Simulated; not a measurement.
# I3KP, r2SCAN: a self-consistent calculation at fixed positions

Program: an electronic-structure code (development build), plane waves with its own PAW datasets. The cell is a known structure type with other elements put in, at an estimated volume. It was generated, and needn't be a real material.

## Input

Lengths are in Å, energies in eV and positions fractional. Keys for the starting density, mixing and convergence are left out.

```yaml
crystal:
  lattice:
    - [4.078638, 2.354798, 3.451583]
    - [-4.078638, 2.354798, 3.451583]
    - [0.0, -4.709606, 3.451583]
  atoms:
    - { symbol: I, position: [0.50693, 0.99874, 0.50693] }
    - { symbol: I, position: [0.50693, 0.50693, 0.99874] }
    - { symbol: I, position: [0.99874, 0.50693, 0.50693] }
    - { symbol: K, position: [0.01, 0.01, 0.01] }
    - { symbol: P, position: [0.53943, 0.53943, 0.53943] }
kpoints:
  mp_grid: { grid: [3, 3, 3], shift: [0.0, 0.0, 0.0] }
magnetization:
  spin_polarized: false
scf:
  occupations: { method: fermi_dirac, width: 0.0141 }
  lower_state_search: "off"
hamiltonian:
  pseudopotentials: { kind: paw }
  xc: r2scan
basis:
  ecutwfc: 500
```

## Result

- Free energy: -24887.7190 eV per cell, -4977.5438 eV per atom (its zero depends on the PAW datasets)
- Energy extrapolated to zero smearing: -24887.7149 eV per cell
- Valence electrons: 65
- k-points at the start of the run: 6
- Spin: not polarised

Electrons near each atom are the smooth valence density's integral over a sphere (radii in Å: I 1.40, K 1.40, P 1.39). The spheres may overlap, only waves up to 11 Å⁻¹ are summed, and the values aren't ionic charges.

| Atom | Electrons |
|---|---|
| I 1 | 15.06 |
| I 2 | 15.06 |
| I 3 | 15.06 |
| K 4 | 7.77 |
| P 5 | 4.10 |

Long-wave Fourier components of the smooth valence density, as its integral over the cell times exp(-iG·r), in electrons:

| h k l | d, Å | Re | Im |
|---|---|---|---|
| 0 1 0 | 5.836 | -10.9 | 1.82 |
| 1 0 0 | 5.836 | -10.9 | 1.82 |
| 0 0 1 | 5.836 | -10.9 | 1.82 |
| 0 1 1 | 4.176 | -4.12 | -2.32 |
| 1 0 1 | 4.176 | -4.12 | -2.32 |
| 1 1 0 | 4.176 | -4.12 | -2.32 |
| 1 -1 0 | 4.079 | -3.64 | 0.00 |
| 0 1 -1 | 4.079 | -3.64 | 0.00 |
| 1 0 -1 | 4.079 | -3.64 | 0.00 |
| 1 1 1 | 3.452 | 37.7 | -2.25 |
| 1 1 -1 | 3.343 | 36.5 | -0.69 |
| 1 -1 1 | 3.343 | 36.5 | -0.69 |
| 1 -1 -1 | 3.343 | 36.5 | 0.69 |
| 0 2 0 | 2.918 | 35.7 | -2.89 |

This state isn't known to be the ground state.
